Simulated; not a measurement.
# AlSm3, PBE: a self-consistent calculation at fixed positions

Program: an electronic-structure code (development build), plane waves with its own PAW datasets. The cell is a known structure type with other elements put in, then strained and with its atoms displaced. It was generated, and needn't be a real material.

## Input

Lengths are in Å, energies in eV and positions fractional. Keys for the starting density, mixing and convergence are left out.

```yaml
crystal:
  lattice:
    - [5.189451, -0.102135, -0.118964]
    - [-0.102135, 5.136665, 0.182388]
    - [-0.118964, 0.182388, 5.51388]
  atoms:
    - { symbol: Al, position: [0.002663, 0.997985, 0.019924] }
    - { symbol: Sm, position: [0.496924, 0.987754, 0.000711], spin: 5.0 }
    - { symbol: Sm, position: [0.991307, 0.504079, 0.996383], spin: 5.0 }
    - { symbol: Sm, position: [0.016022, 0.006001, 0.485997], spin: 5.0 }
kpoints:
  mp_grid: { grid: [4, 4, 3], shift: [0.5, 0.0, 0.5] }
magnetization:
  spin_polarized: true
scf:
  occupations: { method: fermi_dirac }
hamiltonian:
  pseudopotentials: { kind: paw }
  xc: pbe
basis:
  ecutwfc: 420
```

## Result

- Free energy: -25267.2699 eV per cell, -6316.8175 eV per atom (its zero depends on the PAW datasets)
- Energy extrapolated to zero smearing: -25266.9284 eV per cell
- Valence electrons: 51
- k-points at the start of the run: 24
- Spin: collinear
- Total spin moment of the cell: about 20.0 μB

Electrons near each atom are the smooth valence density's integral over a sphere (radii in Å: Al 1.40, Sm 1.40). The spheres may overlap, only waves up to 11 Å⁻¹ are summed, and the values aren't ionic charges. The spin moments are the program's own, from other spheres that don't overlap.

| Atom | Electrons | Spin moment, μB |
|---|---|---|
| Al 1 | 2.80 | 0.11 |
| Sm 2 | 13.94 | 5.65 |
| Sm 3 | 13.96 | 5.63 |
| Sm 4 | 13.86 | 5.65 |

Long-wave Fourier components of the smooth valence density, as its integral over the cell times exp(-iG·r), in electrons:

| h k l | d, Å | Re | Im |
|---|---|---|---|
| 0 0 1 | 5.500 | 15.0 | -1.19 |
| 1 0 0 | 5.183 | 14.5 | -0.86 |
| 0 1 0 | 5.125 | 14.4 | 0.85 |
| 0 1 1 | 3.882 | -9.34 | 0.12 |
| 1 0 -1 | 3.855 | -9.11 | 2.23 |
| 1 -1 0 | 3.714 | -9.07 | -0.94 |
| 1 0 1 | 3.695 | -9.11 | 0.59 |
| 0 1 -1 | 3.630 | -8.92 | 2.77 |
| 1 1 0 | 3.578 | -8.93 | -2.65 |
| 1 -1 -1 | 3.198 | -27.0 | 1.43 |
| 1 1 1 | 3.024 | -25.9 | -0.90 |
| 1 1 -1 | 2.975 | -25.4 | 1.11 |
| 1 -1 1 | 2.971 | -25.5 | -0.68 |
| 0 0 2 | 2.750 | 24.2 | 1.56 |

This state isn't known to be the ground state. An open f shell has many self-consistent states, and a run often ends in a higher one.
